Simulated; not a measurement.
# K4O4Ag4, r2SCAN: a self-consistent calculation at fixed positions

Program: an electronic-structure code (development build), plane waves with its own PAW datasets. The cell is a known structure type with other elements put in, at an estimated volume, with no exact symmetry. It was generated, and needn't be a real material.

## Input

Lengths are in Å, energies in eV and positions fractional. Keys for the starting density, mixing and convergence are left out.

```yaml
crystal:
  lattice:
    - [0.11755435, -0.04020354, 5.54450018]
    - [4.99495046, -5.05195899, 2.9155649]
    - [4.98039769, 5.15496157, -2.70198094]
  atoms:
    - { symbol: K, position: [0.767978, 0.193396, 0.176204] }
    - { symbol: K, position: [0.037558, 0.17399, 0.802492] }
    - { symbol: K, position: [0.758032, 0.825319, 0.81103] }
    - { symbol: K, position: [0.399716, 0.825724, 0.165522] }
    - { symbol: O, position: [0.244855, 0.197509, 0.191588] }
    - { symbol: O, position: [0.521027, 0.205614, 0.797385] }
    - { symbol: O, position: [0.25762, 0.811925, 0.79976] }
    - { symbol: O, position: [0.936118, 0.800259, 0.202671] }
    - { symbol: Ag, position: [0.380515, 0.216224, 0.497502] }
    - { symbol: Ag, position: [0.392228, 0.517232, 0.784637] }
    - { symbol: Ag, position: [0.118606, 0.795805, 0.511308] }
    - { symbol: Ag, position: [0.083554, 0.508712, 0.196829] }
kpoints:
  mp_grid: { grid: [4, 3, 3], shift: [0.5, 0.5, 0.0] }
magnetization:
  spin_polarized: false
scf:
  occupations: { method: fermi_dirac }
  lower_state_search: "off"
hamiltonian:
  pseudopotentials: { kind: paw }
  xc: r2scan
basis:
  ecutwfc: 500
```

## Result

- Free energy: -38859.4939 eV per cell, -3238.2912 eV per atom (its zero depends on the PAW datasets)
- Energy extrapolated to zero smearing: -38859.4939 eV per cell
- Valence electrons: 136
- k-points at the start of the run: 18
- Spin: not polarised

Electrons near each atom are the smooth valence density's integral over a sphere (radii in Å: K 1.40, O 0.95, Ag 1.40). The spheres may overlap, only waves up to 11 Å⁻¹ are summed, and the values aren't ionic charges.

| Atom | Electrons |
|---|---|
| K 1 | 7.86 |
| K 2 | 7.87 |
| K 3 | 7.86 |
| K 4 | 7.87 |
| O 5 | 5.54 |
| O 6 | 5.54 |
| O 7 | 5.61 |
| O 8 | 5.56 |
| Ag 9 | 18.02 |
| Ag 10 | 18.09 |
| Ag 11 | 18.08 |
| Ag 12 | 18.10 |

Long-wave Fourier components of the smooth valence density, as the integral over the cell of the density times exp(-iG·r), in electrons:

| h k l | d, Å | Re | Im |
|---|---|---|---|
| 0 0 1 | 7.192 | -5.01 | 2.51 |
| 0 1 0 | 7.043 | -5.03 | 1.92 |
| 0 1 -1 | 5.082 | -7.33 | 0.18 |
| 0 1 1 | 4.984 | -11.7 | 2.21 |
| 1 1 0 | 4.933 | 2.63 | 33.3 |
| 1 1 -1 | 4.896 | 0.45 | -40.1 |
| 1 0 0 | 4.834 | 3.17 | -40.1 |
| 1 0 -1 | 4.757 | -0.56 | 41.1 |
| 0 0 2 | 3.596 | -27.1 | -6.94 |
| 1 1 1 | 3.555 | -2.09 | 10.5 |
| 1 2 -1 | 3.545 | 2.31 | -8.56 |
| 1 2 0 | 3.542 | 0.36 | 8.85 |
| 1 0 1 | 3.534 | 3.22 | -6.79 |
| 0 2 0 | 3.522 | -27.0 | -1.05 |

This state isn't known to be the ground state.
